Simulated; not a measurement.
# O4CaSiLi2, r2SCAN: a self-consistent calculation at fixed positions

Program: an electronic-structure code (development build), plane waves with its own PAW datasets. The cell is a known structure type with other elements put in, at an estimated volume. It was generated, and needn't be a real material.

## Input

Lengths are in Å, energies in eV and positions fractional. Keys for the starting density, mixing and convergence are left out.

```yaml
crystal:
  lattice:
    - [-2.577154, 2.577154, 3.306035]
    - [2.577154, -2.577154, 3.306035]
    - [2.577154, 2.577154, -3.306035]
  atoms:
    - { symbol: O, position: [0.348, 0.348, 0.398] }
    - { symbol: O, position: [0.652, 0.05, 0.0] }
    - { symbol: O, position: [0.95, 0.95, 0.602] }
    - { symbol: O, position: [0.05, 0.652, 0.0] }
    - { symbol: Ca, position: [0.5, 0.5, 0.0] }
    - { symbol: Si, position: [0.0, 0.0, 0.0] }
    - { symbol: Li, position: [0.75, 0.25, 0.5] }
    - { symbol: Li, position: [0.25, 0.75, 0.5] }
kpoints:
  mp_grid: { grid: [5, 5, 5], shift: [0.5, 0.5, 0.5] }
magnetization:
  spin_polarized: false
scf:
  occupations: { method: fermi_dirac }
  lower_state_search: "off"
hamiltonian:
  pseudopotentials: { kind: paw }
  xc: r2scan
basis:
  ecutwfc: 500
```

## Result

- Free energy: -5157.4425 eV per cell, -644.6803 eV per atom (its zero depends on the PAW datasets)
- Energy extrapolated to zero smearing: -5157.4425 eV per cell
- Valence electrons: 44
- k-points at the start of the run: 18
- Spin: not polarised

Electrons near each atom are the smooth valence density's integral over a sphere (radii in Å: O 0.95, Ca 1.40, Si 1.40, Li 1.40). The spheres may overlap, only waves up to 11 Å⁻¹ are summed, and the values aren't ionic charges.

| Atom | Electrons |
|---|---|
| O 1 | 5.78 |
| O 2 | 5.78 |
| O 3 | 5.78 |
| O 4 | 5.78 |
| Ca 5 | 8.46 |
| Si 6 | 5.43 |
| Li 7 | 3.65 |
| Li 8 | 3.65 |

Long-wave Fourier components of the smooth valence density, as its integral over the cell times exp(-iG·r), in electrons:

| h k l | d, Å | Re | Im |
|---|---|---|---|
| 0 1 0 | 4.065 | -1.26 | 0.00 |
| 0 1 -1 | 4.065 | -1.26 | 0.00 |
| 1 0 0 | 4.065 | -1.26 | 0.00 |
| 1 0 -1 | 4.065 | -1.26 | 0.00 |
| 0 0 1 | 3.645 | 5.76 | 0.00 |
| 1 -1 0 | 3.645 | 5.76 | 0.00 |
| 1 1 -1 | 3.306 | -2.56 | 0.00 |
| 1 -1 1 | 2.577 | -4.22 | 0.00 |
| 1 -1 -1 | 2.577 | -4.22 | 0.00 |
| 0 2 -1 | 2.449 | 8.01 | -13.4 |
| 1 1 0 | 2.449 | 8.01 | 13.4 |
| 1 1 -2 | 2.449 | 8.01 | 13.4 |
| 2 0 -1 | 2.449 | 8.01 | -13.4 |
| 0 1 1 | 2.177 | -5.94 | 6.28 |

This state isn't known to be the ground state.
